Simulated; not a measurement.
# K2NaF6Mo, a composed functional: a self-consistent calculation at fixed positions

Program: an electronic-structure code (development build), plane waves with its own PAW datasets. The cell is a slab in vacuum. It was generated, and needn't be a real material.

## Input

Lengths are in Å, energies in eV and positions fractional. Keys for the starting density, mixing and convergence are left out.

```yaml
crystal:
  lattice:
    - [5.978733, 0.0, 0.0]
    - [2.965954, -5.136572, 0.0]
    - [0.0, 0.0, 16.982419]
  atoms:
    - { symbol: K, position: [0.553709, 0.547962, 0.244221] }
    - { symbol: K, position: [0.863402, 0.866048, 0.106503] }
    - { symbol: Na, position: [0.570334, 0.509907, 0.036674] }
    - { symbol: F, position: [0.364031, 0.375033, 0.104772] }
    - { symbol: F, position: [0.543601, 0.021339, 0.249264] }
    - { symbol: F, position: [0.048992, 0.048119, 0.239249] }
    - { symbol: F, position: [0.895554, 0.378063, 0.109592] }
    - { symbol: F, position: [0.072604, 0.513738, 0.239247] }
    - { symbol: F, position: [0.36658, 0.901078, 0.109941] }
    - { symbol: Mo, position: [0.183645, 0.227403, 0.172133] }
kpoints:
  mp_grid: { grid: [4, 4, 1], shift: [0.5, 0.5, 0.0] }
magnetization:
  spin_polarized: false
scf:
  occupations: { method: fermi_dirac }
  lower_state_search: "off"
hamiltonian:
  pseudopotentials: { kind: paw }
  xc: { exchange: rpbe, correlation: pbe }
basis:
  ecutwfc: 420
```

## Result

- Free energy: -14404.5587 eV per cell, -1440.4559 eV per atom (its zero depends on the PAW datasets)
- Energy extrapolated to zero smearing: -14404.3492 eV per cell
- Valence electrons: 83
- k-points at the start of the run: 8
- Spin: not polarised

Electrons near each atom are the smooth valence density's integral over a sphere (radii in Å: K 1.40, Na 1.40, F 0.96, Mo 1.40). The spheres may overlap, only waves up to 11 Å⁻¹ are summed, and the values aren't ionic charges.

| Atom | Electrons |
|---|---|
| K 1 | 7.80 |
| K 2 | 7.81 |
| Na 3 | 8.40 |
| F 4 | 6.74 |
| F 5 | 6.66 |
| F 6 | 6.71 |
| F 7 | 6.83 |
| F 8 | 6.75 |
| F 9 | 6.75 |
| Mo 10 | 13.38 |

Long-wave Fourier components of the smooth valence density, as the integral over the cell of the density times exp(-iG·r), in electrons:

| h k l | d, Å | Re | Im |
|---|---|---|---|
| 0 0 1 | 16.982 | 39.3 | -62.3 |
| 0 0 2 | 8.491 | -22.0 | -44.7 |
| 0 0 3 | 5.661 | -20.8 | -1.22 |
| 1 0 0 | 5.178 | -2.39 | -8.01 |
| 1 1 0 | 5.157 | -6.26 | -10.9 |
| 0 1 0 | 5.137 | -5.78 | -10.6 |
| 1 0 1 | 4.952 | -12.5 | -4.25 |
| 1 0 -1 | 4.952 | 5.51 | -0.09 |
| 1 1 1 | 4.935 | -7.54 | 3.20 |
| 1 1 -1 | 4.935 | 7.76 | -15.0 |
| 0 1 1 | 4.917 | -16.1 | -4.52 |
| 0 1 -1 | 4.917 | 2.89 | -4.89 |
| 1 0 2 | 4.421 | -15.0 | 6.28 |
| 1 0 -2 | 4.421 | -0.18 | 10.7 |

This state isn't known to be the ground state.
